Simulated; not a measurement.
# NdSn3, PBE: a self-consistent calculation at fixed positions

Program: an electronic-structure code (development build), plane waves with its own PAW datasets. The cell matches entry 1523883 of the Crystallography Open Database, at 1.000 times its volume per atom.

## Input

Lengths are in Å, energies in eV and positions fractional. Keys for the starting density, mixing and convergence are left out.

```yaml
crystal:
  lattice:
    - [4.705279, 0.0, 0.0]
    - [0.0, 4.705279, 0.0]
    - [0.0, 0.0, 4.705279]
  atoms:
    - { symbol: Nd, position: [0.0, 0.0, 0.0] }
    - { symbol: Sn, position: [0.0, 0.5, 0.5] }
    - { symbol: Sn, position: [0.5, 0.0, 0.5] }
    - { symbol: Sn, position: [0.5, 0.5, 0.0] }
kpoints:
  mp_grid: { grid: [4, 4, 4], shift: [0.5, 0.5, 0.5] }
magnetization:
  spin_polarized: false
scf:
  occupations: { method: fermi_dirac }
  lower_state_search: "off"
hamiltonian:
  pseudopotentials: { kind: paw }
  xc: pbe
basis:
  ecutwfc: 420
```

## Result

- Free energy: -25404.4401 eV per cell, -6351.1100 eV per atom (its zero depends on the PAW datasets)
- Energy extrapolated to zero smearing: -25404.1807 eV per cell
- Valence electrons: 56
- k-points at the start of the run: 4
- Spin: not polarised

Electrons near each atom are the smooth valence density's integral over a sphere (radii in Å: Nd 1.40, Sn 1.40). The spheres may overlap, only waves up to 11 Å⁻¹ are summed, and the values aren't ionic charges.

| Atom | Electrons |
|---|---|
| Nd 1 | 11.58 |
| Sn 2 | 12.23 |
| Sn 3 | 12.23 |
| Sn 4 | 12.23 |

Long-wave Fourier components of the smooth valence density, as its integral over the cell times exp(-iG·r), in electrons:

| h k l | d, Å | Re | Im |
|---|---|---|---|
| 0 0 1 | 4.705 | -0.98 | 0.00 |
| 0 1 0 | 4.705 | -0.98 | 0.00 |
| 1 0 0 | 4.705 | -0.98 | 0.00 |
| 0 1 1 | 3.327 | -1.55 | 0.00 |
| 0 1 -1 | 3.327 | -1.55 | 0.00 |
| 1 0 1 | 3.327 | -1.55 | 0.00 |
| 1 0 -1 | 3.327 | -1.55 | 0.00 |
| 1 1 0 | 3.327 | -1.55 | 0.00 |
| 1 -1 0 | 3.327 | -1.55 | 0.00 |
| 1 1 1 | 2.717 | 27.9 | 0.00 |
| 1 1 -1 | 2.717 | 27.9 | 0.00 |
| 1 -1 1 | 2.717 | 27.9 | 0.00 |
| 1 -1 -1 | 2.717 | 27.9 | 0.00 |
| 0 0 2 | 2.353 | 23.6 | 0.00 |

This state isn't known to be the ground state.
